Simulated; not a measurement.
# O6Li2P2, r2SCAN: a self-consistent calculation at fixed positions

Program: an electronic-structure code (development build), plane waves with its own PAW datasets. The cell is a known structure type with other elements put in, at an estimated volume. It was generated, and needn't be a real material.

## Input

Lengths are in Å, energies in eV and positions fractional. Keys for the starting density, mixing and convergence are left out.

```yaml
crystal:
  lattice:
    - [3.841598, 0.0, 0.0]
    - [0.0, 4.927826, 0.0]
    - [-1.663131, 0.0, 5.650847]
  atoms:
    - { symbol: O, position: [0.179, 0.012, 0.326] }
    - { symbol: O, position: [0.821, 0.512, 0.674] }
    - { symbol: O, position: [0.821, 0.988, 0.674] }
    - { symbol: O, position: [0.179, 0.488, 0.326] }
    - { symbol: O, position: [0.657, 0.25, 0.108] }
    - { symbol: O, position: [0.343, 0.75, 0.892] }
    - { symbol: Li, position: [0.3382, 0.25, 0.6888] }
    - { symbol: Li, position: [0.6618, 0.75, 0.3112] }
    - { symbol: P, position: [0.0704, 0.25, 0.1488] }
    - { symbol: P, position: [0.9296, 0.75, 0.8512] }
kpoints:
  mp_grid: { grid: [5, 4, 3], shift: [0.0, 0.0, 0.5] }
magnetization:
  spin_polarized: false
scf:
  occupations: { method: fermi_dirac }
  lower_state_search: "off"
hamiltonian:
  pseudopotentials: { kind: paw }
  xc: r2scan
basis:
  ecutwfc: 500
```

## Result

- Free energy: -5338.6056 eV per cell, -533.8606 eV per atom (its zero depends on the PAW datasets)
- Energy extrapolated to zero smearing: -5338.5630 eV per cell
- Valence electrons: 52
- k-points at the start of the run: 24
- Spin: not polarised

Electrons near each atom are the smooth valence density's integral over a sphere (radii in Å: O 0.95, Li 1.40, P 1.39). The spheres may overlap, only waves up to 11 Å⁻¹ are summed, and the values aren't ionic charges.

| Atom | Electrons |
|---|---|
| O 1 | 5.80 |
| O 2 | 5.80 |
| O 3 | 5.80 |
| O 4 | 5.80 |
| O 5 | 5.83 |
| O 6 | 5.83 |
| Li 7 | 2.61 |
| Li 8 | 2.61 |
| P 9 | 8.16 |
| P 10 | 8.16 |

Long-wave Fourier components of the smooth valence density, as its integral over the cell times exp(-iG·r), in electrons:

| h k l | d, Å | Re | Im |
|---|---|---|---|
| 0 0 1 | 5.651 | 0.58 | 0.00 |
| 0 1 1 | 3.714 | -7.39 | 0.00 |
| 0 1 -1 | 3.714 | 7.39 | 0.00 |
| 1 0 0 | 3.685 | 4.88 | 0.00 |
| 1 0 -1 | 3.584 | 3.85 | 0.00 |
| 1 1 0 | 2.951 | 2.06 | 0.00 |
| 1 -1 0 | 2.951 | -2.06 | 0.00 |
| 1 1 -1 | 2.899 | 8.12 | 0.00 |
| 1 -1 -1 | 2.899 | -8.12 | 0.00 |
| 0 0 2 | 2.825 | -11.7 | 0.00 |
| 1 0 1 | 2.752 | -12.2 | 0.00 |
| 1 0 -2 | 2.629 | -20.3 | 0.00 |
| 0 2 0 | 2.464 | 2.58 | 0.00 |
| 0 1 2 | 2.451 | -10.4 | 0.00 |

This state isn't known to be the ground state.
